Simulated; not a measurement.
# PbAuYb, PBE: a self-consistent calculation at fixed positions

Program: an electronic-structure code (development build), plane waves with its own PAW datasets. The cell is a known structure type with other elements put in, then strained and with its atoms displaced. It was generated, and needn't be a real material.

## Input

Lengths are in Å, energies in eV and positions fractional. Keys for the starting density, mixing and convergence are left out.

```yaml
crystal:
  lattice:
    - [-0.010557, 3.234478, 3.295047]
    - [3.279903, 0.030467, 3.254023]
    - [3.342987, 3.256537, -0.032616]
  atoms:
    - { symbol: Pb, position: [0.999558, 0.995324, 0.991907] }
    - { symbol: Au, position: [0.236615, 0.253342, 0.250494] }
    - { symbol: Yb, position: [0.507527, 0.509615, 0.495635] }
kpoints:
  mp_grid: { grid: [5, 5, 5], shift: [0.0, 0.0, 0.0] }
magnetization:
  spin_polarized: false
scf:
  occupations: { method: fermi_dirac }
  lower_state_search: "off"
hamiltonian:
  pseudopotentials: { kind: paw }
  xc: pbe
basis:
  ecutwfc: 420
```

## Result

- Free energy: -38852.0242 eV per cell, -12950.6747 eV per atom (its zero depends on the PAW datasets)
- Energy extrapolated to zero smearing: -38851.9492 eV per cell
- Valence electrons: 57
- k-points at the start of the run: 63
- Spin: not polarised

Electrons near each atom are the smooth valence density's integral over a sphere (radii in Å: Pb 1.40, Au 1.40, Yb 1.40). The spheres may overlap, only waves up to 11 Å⁻¹ are summed, and the values aren't ionic charges.

| Atom | Electrons |
|---|---|
| Pb 1 | 12.24 |
| Au 2 | 18.11 |
| Yb 3 | 22.17 |

Long-wave Fourier components of the smooth valence density, as its integral over the cell times exp(-iG·r), in electrons:

| h k l | d, Å | Re | Im |
|---|---|---|---|
| 0 0 1 | 3.830 | -9.33 | -14.0 |
| 1 0 0 | 3.796 | -8.06 | -13.0 |
| 1 1 1 | 3.781 | -10.1 | 16.1 |
| 0 1 0 | 3.735 | -9.50 | -12.4 |
| 0 1 1 | 3.316 | 12.9 | 0.39 |
| 1 1 0 | 3.290 | 12.8 | -2.40 |
| 1 0 1 | 3.230 | 12.8 | -0.91 |
| 1 0 -1 | 2.362 | 28.3 | -0.51 |
| 1 1 2 | 2.333 | 28.0 | 0.49 |
| 1 2 1 | 2.310 | 27.6 | -0.97 |
| 2 1 1 | 2.308 | 27.5 | -0.02 |
| 0 1 -1 | 2.302 | 27.5 | -1.46 |
| 1 -1 0 | 2.295 | 27.5 | 0.94 |
| 0 1 2 | 2.014 | -7.56 | 7.64 |

This state isn't known to be the ground state.
